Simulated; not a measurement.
# S2CrCu, r2SCAN: a self-consistent calculation at fixed positions

Program: an electronic-structure code (development build), plane waves with its own PAW datasets. The cell is a known structure type with other elements put in, then strained and with its atoms displaced. It was generated, and needn't be a real material.

## Input

Lengths are in Å, energies in eV and positions fractional. Keys for the starting density, mixing and convergence are left out.

```yaml
crystal:
  lattice:
    - [3.645829, 0.049739, 0.047854]
    - [-1.779839, 3.052718, -0.027356]
    - [-1.724212, 0.994014, 6.263446]
  atoms:
    - { symbol: S, position: [0.990967, 0.990143, 0.990265] }
    - { symbol: S, position: [0.063756, 0.821045, 0.360667] }
    - { symbol: Cr, position: [0.703571, 0.205705, 0.199078] }
    - { symbol: Cu, position: [0.262588, 0.78773, 0.746918] }
kpoints:
  mp_grid: { grid: [6, 6, 3], shift: [0.0, 0.0, 0.0] }
magnetization:
  spin_polarized: false
scf:
  occupations: { method: methfessel_paxton, width: 0.2365 }
  lower_state_search: "off"
hamiltonian:
  pseudopotentials: { kind: paw }
  xc: r2scan
basis:
  ecutwfc: 500
```

## Result

- Free energy: -11824.9618 eV per cell, -2956.2405 eV per atom (its zero depends on the PAW datasets)
- Energy extrapolated to zero smearing: -11824.9660 eV per cell
- Valence electrons: 45
- k-points at the start of the run: 56
- Spin: not polarised

Electrons near each atom are the smooth valence density's integral over a sphere (radii in Å: S 1.32, Cr 1.40, Cu 1.40). The spheres may overlap, only waves up to 11 Å⁻¹ are summed, and the values aren't ionic charges.

| Atom | Electrons |
|---|---|
| S 1 | 5.53 |
| S 2 | 5.60 |
| Cr 3 | 13.61 |
| Cu 4 | 18.21 |

Long-wave Fourier components of the smooth valence density, as the integral over the cell of the density times exp(-iG·r), in electrons:

| h k l | d, Å | Re | Im |
|---|---|---|---|
| 0 0 1 | 6.287 | 5.31 | 2.30 |
| 0 0 2 | 3.143 | -20.3 | -3.19 |
| 1 0 0 | 3.141 | 1.48 | -6.45 |
| 1 -1 -1 | 3.045 | -0.27 | 7.09 |
| 0 1 0 | 3.038 | 9.86 | 7.68 |
| 1 0 -1 | 2.989 | -22.0 | 4.15 |
| 1 -1 0 | 2.964 | -21.0 | -4.95 |
| 0 1 1 | 2.923 | -18.2 | -4.04 |
| 1 0 1 | 2.660 | 21.0 | 3.42 |
| 0 1 -1 | 2.580 | 21.5 | -4.25 |
| 1 -1 -2 | 2.561 | 20.1 | -3.29 |
| 1 -1 1 | 2.423 | 0.06 | -4.30 |
| 1 0 -2 | 2.403 | -0.47 | 4.08 |
| 0 1 2 | 2.381 | -8.75 | -7.27 |

This state isn't known to be the ground state. Spin polarisation was switched off, and a magnetic state may lie much lower.
